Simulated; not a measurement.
# Sc3SnB, PBE: a self-consistent calculation at fixed positions

Program: an electronic-structure code (development build), plane waves with its own PAW datasets. The cell matches entry 1511324 of the Crystallography Open Database, at 0.994 times its volume per atom.

## Input

Lengths are in Å, energies in eV and positions fractional. Keys for the starting density, mixing and convergence are left out.

```yaml
crystal:
  lattice:
    - [4.561486, 0.0, 0.0]
    - [0.0, 4.561486, 0.0]
    - [0.0, 0.0, 4.561486]
  atoms:
    - { symbol: Sc, position: [0.0, 0.5, 0.5] }
    - { symbol: Sc, position: [0.5, 0.0, 0.5] }
    - { symbol: Sc, position: [0.5, 0.5, 0.0] }
    - { symbol: Sn, position: [0.0, 0.0, 0.0] }
    - { symbol: B, position: [0.5, 0.5, 0.5] }
kpoints:
  mp_grid: { grid: [4, 4, 4], shift: [0.0, 0.0, 0.0] }
magnetization:
  spin_polarized: false
scf:
  occupations: { method: fermi_dirac, width: 0.0177 }
  lower_state_search: "off"
hamiltonian:
  pseudopotentials: { kind: paw }
  xc: pbe
basis:
  ecutwfc: 420
```

## Result

- Free energy: -12590.4849 eV per cell, -2518.0970 eV per atom (its zero depends on the PAW datasets)
- Energy extrapolated to zero smearing: -12590.4826 eV per cell
- Valence electrons: 50
- k-points at the start of the run: 10
- Spin: not polarised

Electrons near each atom are the smooth valence density's integral over a sphere (radii in Å: Sc 1.40, Sn 1.40, B 1.15). The spheres may overlap, only waves up to 11 Å⁻¹ are summed, and the values aren't ionic charges.

| Atom | Electrons |
|---|---|
| Sc 1 | 9.69 |
| Sc 2 | 9.69 |
| Sc 3 | 9.69 |
| Sn 4 | 12.35 |
| B 5 | 3.04 |

Long-wave Fourier components of the smooth valence density, as its integral over the cell times exp(-iG·r), in electrons:

| h k l | d, Å | Re | Im |
|---|---|---|---|
| 0 0 1 | 4.561 | 0.09 | 0.00 |
| 0 1 0 | 4.561 | 0.09 | 0.00 |
| 1 0 0 | 4.561 | 0.09 | 0.00 |
| 0 1 1 | 3.225 | 3.78 | 0.00 |
| 0 1 -1 | 3.225 | 3.78 | 0.00 |
| 1 0 1 | 3.225 | 3.78 | 0.00 |
| 1 0 -1 | 3.225 | 3.78 | 0.00 |
| 1 1 0 | 3.225 | 3.78 | 0.00 |
| 1 -1 0 | 3.225 | 3.78 | 0.00 |
| 1 1 1 | 2.634 | 22.8 | 0.00 |
| 1 1 -1 | 2.634 | 22.8 | 0.00 |
| 1 -1 1 | 2.634 | 22.8 | 0.00 |
| 1 -1 -1 | 2.634 | 22.8 | 0.00 |
| 0 0 2 | 2.281 | 21.3 | 0.00 |

This state isn't known to be the ground state.
